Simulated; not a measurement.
# BaS8Mo6, r2SCAN: a self-consistent calculation at fixed positions

Program: an electronic-structure code (development build), plane waves with its own PAW datasets. The cell is a crystal's, with a point defect. It was generated, and needn't be a real material.

## Input

Lengths are in Å, energies in eV and positions fractional. Keys for the starting density, mixing and convergence are left out.

```yaml
crystal:
  lattice:
    - [6.358111, -0.019337, 0.142024]
    - [0.197824, 6.673429, -0.100354]
    - [0.276853, 0.037914, 6.802399]
  atoms:
    - { symbol: Ba, position: [0.023788, 0.971088, 0.998507] }
    - { symbol: S, position: [0.242387, 0.566512, 0.410016] }
    - { symbol: Mo, position: [0.789664, 0.426868, 0.571215] }
    - { symbol: Mo, position: [0.415757, 0.271347, 0.561564] }
    - { symbol: Mo, position: [0.58486, 0.753292, 0.409175] }
    - { symbol: Mo, position: [0.53153, 0.428015, 0.239031] }
    - { symbol: Mo, position: [0.428176, 0.608645, 0.756695] }
    - { symbol: S, position: [0.139897, 0.441222, 0.738492] }
    - { symbol: Mo, position: [0.878643, 0.589157, 0.260054] }
    - { symbol: S, position: [0.215744, 0.227189, 0.273944] }
    - { symbol: S, position: [0.764615, 0.74514, 0.740144] }
    - { symbol: S, position: [0.33441, 0.787285, 0.166017] }
    - { symbol: S, position: [0.588712, 0.273778, 0.825763] }
    - { symbol: S, position: [0.718977, 0.132786, 0.362209] }
    - { symbol: S, position: [0.263788, 0.852862, 0.60335] }
kpoints:
  mp_grid: { grid: [3, 3, 3], shift: [0.0, 0.5, 0.0] }
magnetization:
  spin_polarized: false
scf:
  occupations: { method: fermi_dirac }
  lower_state_search: "off"
hamiltonian:
  pseudopotentials: { kind: paw }
  xc: r2scan
basis:
  ecutwfc: 500
```

## Result

- Free energy: -43017.1065 eV per cell, -2867.8071 eV per atom (its zero depends on the PAW datasets)
- Energy extrapolated to zero smearing: -43016.9835 eV per cell
- Valence electrons: 142
- k-points at the start of the run: 14
- Spin: not polarised

Electrons near each atom are the smooth valence density's integral over a sphere (radii in Å: Ba 1.40, S 1.32, Mo 1.40). The spheres may overlap, only waves up to 11 Å⁻¹ are summed, and the values aren't ionic charges.

| Atom | Electrons |
|---|---|
| Ba 1 | 7.48 |
| S 2 | 5.88 |
| Mo 3 | 13.06 |
| Mo 4 | 13.35 |
| Mo 5 | 13.22 |
| Mo 6 | 13.15 |
| Mo 7 | 13.24 |
| S 8 | 5.79 |
| Mo 9 | 13.03 |
| S 10 | 5.51 |
| S 11 | 5.56 |
| S 12 | 5.56 |
| S 13 | 5.74 |
| S 14 | 5.53 |
| S 15 | 5.67 |

Long-wave Fourier components of the smooth valence density, as its integral over the cell times exp(-iG·r), in electrons:

| h k l | d, Å | Re | Im |
|---|---|---|---|
| 0 0 1 | 6.794 | -32.6 | -7.10 |
| 0 1 0 | 6.675 | -37.4 | 5.38 |
| 1 0 0 | 6.345 | -27.6 | 5.72 |
| 1 0 1 | 4.791 | 24.1 | -9.60 |
| 0 1 -1 | 4.785 | 12.6 | 3.46 |
| 0 1 1 | 4.738 | 18.3 | 5.19 |
| 1 1 0 | 4.661 | 9.89 | -5.93 |
| 1 -1 0 | 4.538 | 13.4 | -11.5 |
| 1 0 -1 | 4.498 | 7.72 | -3.42 |
| 1 1 1 | 3.917 | 7.30 | 12.2 |
| 1 -1 1 | 3.868 | -3.57 | -0.36 |
| 1 1 -1 | 3.775 | 14.3 | -2.62 |
| 1 -1 -1 | 3.686 | 11.5 | 4.37 |
| 0 0 2 | 3.397 | -17.6 | -1.24 |

This state isn't known to be the ground state.
